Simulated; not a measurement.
# Cr8Ti4, PBE: a self-consistent calculation at fixed positions

Program: an electronic-structure code (development build), plane waves with its own PAW datasets. The cell is disordered. It was generated, and needn't be a real material.

## Input

Lengths are in Å, energies in eV and positions fractional. Keys for the starting density, mixing and convergence are left out.

```yaml
crystal:
  lattice:
    - [6.270806, -0.977245, 0.104366]
    - [-0.049628, 4.506031, -0.92583]
    - [-0.498602, 0.102819, 6.07323]
  atoms:
    - { symbol: Cr, position: [0.256736, 0.670072, 0.6299] }
    - { symbol: Cr, position: [0.730478, 0.026817, 0.144743] }
    - { symbol: Cr, position: [0.923086, 0.836792, 0.644867] }
    - { symbol: Cr, position: [0.88144, 0.290782, 0.878862] }
    - { symbol: Cr, position: [0.584304, 0.39569, 0.394611] }
    - { symbol: Cr, position: [0.567175, 0.041961, 0.645961] }
    - { symbol: Cr, position: [0.359795, 0.859922, 0.024085] }
    - { symbol: Cr, position: [0.930477, 0.321134, 0.504852] }
    - { symbol: Ti, position: [0.230801, 0.071129, 0.38307] }
    - { symbol: Ti, position: [0.133533, 0.509367, 0.211459] }
    - { symbol: Ti, position: [0.609533, 0.594181, 0.809563] }
    - { symbol: Ti, position: [0.252498, 0.228502, 0.813822] }
kpoints:
  mp_grid: { grid: [3, 4, 3], shift: [0.0, 0.0, 0.5] }
magnetization:
  spin_polarized: false
scf:
  occupations: { method: fermi_dirac }
  lower_state_search: "off"
hamiltonian:
  pseudopotentials: { kind: paw }
  xc: pbe
basis:
  ecutwfc: 420
```

## Result

- Free energy: -37011.1150 eV per cell, -3084.2596 eV per atom (its zero depends on the PAW datasets)
- Energy extrapolated to zero smearing: -37010.8363 eV per cell
- Valence electrons: 160
- k-points at the start of the run: 19
- Spin: not polarised

Electrons near each atom are the smooth valence density's integral over a sphere (radii in Å: Cr 1.40, Ti 1.40). The spheres may overlap, only waves up to 11 Å⁻¹ are summed, and the values aren't ionic charges.

| Atom | Electrons |
|---|---|
| Cr 1 | 14.12 |
| Cr 2 | 13.50 |
| Cr 3 | 13.84 |
| Cr 4 | 13.98 |
| Cr 5 | 13.58 |
| Cr 6 | 13.95 |
| Cr 7 | 13.78 |
| Cr 8 | 14.13 |
| Ti 9 | 11.44 |
| Ti 10 | 11.28 |
| Ti 11 | 11.53 |
| Ti 12 | 11.50 |

Long-wave Fourier components of the smooth valence density, as its integral over the cell times exp(-iG·r), in electrons:

| h k l | d, Å | Re | Im |
|---|---|---|---|
| 1 0 0 | 6.229 | -0.63 | -0.66 |
| 0 0 1 | 5.961 | -14.5 | 20.7 |
| 1 0 -1 | 4.540 | -2.39 | -0.18 |
| 0 1 0 | 4.448 | 5.85 | -12.3 |
| 1 0 1 | 4.106 | -9.56 | 0.14 |
| 1 -1 0 | 3.975 | -22.7 | 11.6 |
| 0 1 -1 | 3.959 | 14.0 | 5.22 |
| 1 -1 1 | 3.494 | -5.38 | 21.0 |
| 1 1 0 | 3.346 | 5.80 | -6.60 |
| 0 1 1 | 3.269 | -0.53 | 5.28 |
| 1 1 -1 | 3.208 | -11.5 | -8.73 |
| 1 -1 -1 | 3.148 | -4.52 | 9.51 |
| 2 0 0 | 3.115 | -11.4 | 0.79 |
| 0 0 2 | 2.981 | -2.71 | -7.46 |

This state isn't known to be the ground state.
